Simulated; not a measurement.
# B2La2N2Ni2, r2SCAN: a self-consistent calculation at fixed positions

Program: an electronic-structure code (development build), plane waves with its own PAW datasets. The cell matches entry 1511203 of the Crystallography Open Database, at 0.998 times its volume per atom.

## Input

Lengths are in Å, energies in eV and positions fractional. Keys for the starting density, mixing and convergence are left out.

```yaml
crystal:
  lattice:
    - [3.72762042, 0.0, 0.0]
    - [0.0, 3.72762042, 0.0]
    - [0.0, 0.0, 7.63512601]
  atoms:
    - { symbol: B, position: [0.75, 0.75, 0.44] }
    - { symbol: B, position: [0.25, 0.25, 0.56] }
    - { symbol: La, position: [0.25, 0.25, 0.17] }
    - { symbol: La, position: [0.75, 0.75, 0.83] }
    - { symbol: "N", position: [0.75, 0.75, 0.18] }
    - { symbol: "N", position: [0.25, 0.25, 0.82] }
    - { symbol: Ni, position: [0.75, 0.25, 0.5] }
    - { symbol: Ni, position: [0.25, 0.75, 0.5] }
kpoints:
  mp_grid: { grid: [5, 5, 3], shift: [0.0, 0.0, 0.0] }
magnetization:
  spin_polarized: false
scf:
  occupations: { method: fermi_dirac }
  lower_state_search: "off"
hamiltonian:
  pseudopotentials: { kind: paw }
  xc: r2scan
basis:
  ecutwfc: 500
```

## Result

- Free energy: -25307.6473 eV per cell, -3163.4559 eV per atom (its zero depends on the PAW datasets)
- Energy extrapolated to zero smearing: -25307.6180 eV per cell
- Valence electrons: 74
- k-points at the start of the run: 12
- Spin: not polarised

Electrons near each atom are the smooth valence density's integral over a sphere (radii in Å: B 1.15, La 1.40, N 1.02, Ni 1.38). The spheres may overlap, only waves up to 11 Å⁻¹ are summed, and the values aren't ionic charges.

| Atom | Electrons |
|---|---|
| B 1 | 3.22 |
| B 2 | 3.22 |
| La 3 | 8.29 |
| La 4 | 8.29 |
| N 5 | 4.73 |
| N 6 | 4.73 |
| Ni 7 | 18.72 |
| Ni 8 | 18.72 |

Long-wave Fourier components of the smooth valence density, as its integral over the cell times exp(-iG·r), in electrons:

| h k l | d, Å | Re | Im |
|---|---|---|---|
| 0 0 1 | 7.635 | -26.4 | 0.00 |
| 0 0 2 | 3.818 | 21.5 | 0.00 |
| 0 1 1 | 3.350 | -0.40 | 0.00 |
| 0 1 -1 | 3.350 | 0.40 | 0.00 |
| 1 0 1 | 3.350 | -0.40 | 0.00 |
| 1 0 -1 | 3.350 | 0.40 | 0.00 |
| 0 1 2 | 2.667 | -1.98 | 0.00 |
| 0 1 -2 | 2.667 | 1.98 | 0.00 |
| 1 0 2 | 2.667 | -1.98 | 0.00 |
| 1 0 -2 | 2.667 | 1.98 | 0.00 |
| 1 1 0 | 2.636 | 10.9 | 0.00 |
| 1 -1 0 | 2.636 | -10.9 | 0.00 |
| 0 0 3 | 2.545 | -37.8 | 0.00 |
| 1 1 1 | 2.491 | -28.0 | 0.00 |

This state isn't known to be the ground state.
